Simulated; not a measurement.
# Sr6Ga2N5Ag, a composed functional: a self-consistent calculation at fixed positions

Program: an electronic-structure code (development build), plane waves with its own PAW datasets. The cell is a crystal's, with a point defect. It was generated, and needn't be a real material.

## Input

Lengths are in Å, energies in eV and positions fractional. Keys for the starting density, mixing and convergence are left out.

```yaml
crystal:
  lattice:
    - [7.93388, 0.174446, 0.149389]
    - [-3.815866, 6.60861, 0.052634]
    - [0.106566, 0.10488, 5.648239]
  atoms:
    - { symbol: Sr, position: [0.35424, 0.299271, 0.224015] }
    - { symbol: Sr, position: [0.045556, 0.348904, 0.765972] }
    - { symbol: Sr, position: [0.724461, 0.096408, 0.251046] }
    - { symbol: Sr, position: [0.628504, 0.696884, 0.759968] }
    - { symbol: Sr, position: [0.915652, 0.619921, 0.262937] }
    - { symbol: Sr, position: [0.287679, 0.936066, 0.77594] }
    - { symbol: Ga, position: [0.322549, 0.669732, 0.254395] }
    - { symbol: Ga, position: [0.679072, 0.342335, 0.721948] }
    - { symbol: "N", position: [0.098121, 0.413194, 0.254218] }
    - { symbol: "N", position: [0.691241, 0.075687, 0.779696] }
    - { symbol: "N", position: [0.608502, 0.683329, 0.226074] }
    - { symbol: Ag, position: [0.917759, 0.600643, 0.770265] }
    - { symbol: "N", position: [0.315656, 0.921368, 0.249317] }
    - { symbol: "N", position: [0.403834, 0.307148, 0.780077] }
kpoints:
  mp_grid: { grid: [3, 3, 3], shift: [0.0, 0.0, 0.0] }
magnetization:
  spin_polarized: false
scf:
  occupations: { method: tetrahedron }
  lower_state_search: "off"
hamiltonian:
  pseudopotentials: { kind: paw }
  xc: { exchange: r2scan, correlation: pbesol }
total_charge: -1
basis:
  ecutwfc: 500
```

## Result

- Free energy: -38498.9631 eV per cell, -2749.9259 eV per atom (its zero depends on the PAW datasets)
- Valence electrons: 131
- k-points at the start of the run: 14
- Spin: not polarised

Electrons near each atom are the smooth valence density's integral over a sphere (radii in Å: Sr 1.40, Ga 1.40, N 1.02, Ag 1.40). The spheres may overlap, only waves up to 11 Å⁻¹ are summed, and the values aren't ionic charges.

| Atom | Electrons |
|---|---|
| Sr 1 | 8.14 |
| Sr 2 | 8.20 |
| Sr 3 | 8.05 |
| Sr 4 | 8.15 |
| Sr 5 | 8.22 |
| Sr 6 | 8.15 |
| Ga 7 | 12.52 |
| Ga 8 | 13.06 |
| N 9 | 4.80 |
| N 10 | 4.71 |
| N 11 | 4.66 |
| Ag 12 | 18.86 |
| N 13 | 4.72 |
| N 14 | 4.74 |

Long-wave Fourier components of the smooth valence density, as its integral over the cell times exp(-iG·r), in electrons:

| h k l | d, Å | Re | Im |
|---|---|---|---|
| 1 0 0 | 6.951 | -1.72 | 7.81 |
| 1 -1 0 | 6.691 | -21.6 | -12.6 |
| 0 1 0 | 6.688 | -27.2 | 5.61 |
| 0 0 1 | 5.642 | 5.23 | 11.7 |
| 1 0 1 | 4.494 | -24.3 | 7.84 |
| 0 1 1 | 4.392 | 10.6 | -6.60 |
| 1 -1 1 | 4.340 | 29.0 | -3.80 |
| 1 -1 -1 | 4.287 | -25.5 | 3.61 |
| 1 0 -1 | 4.276 | 24.1 | -11.3 |
| 0 1 -1 | 4.237 | -9.72 | 8.44 |
| 2 -1 0 | 3.962 | -5.99 | -10.3 |
| 1 1 0 | 3.960 | -13.6 | -2.20 |
| 1 -2 0 | 3.815 | -6.95 | 10.5 |
| 2 0 0 | 3.476 | -11.5 | 10.8 |

This state isn't known to be the ground state.
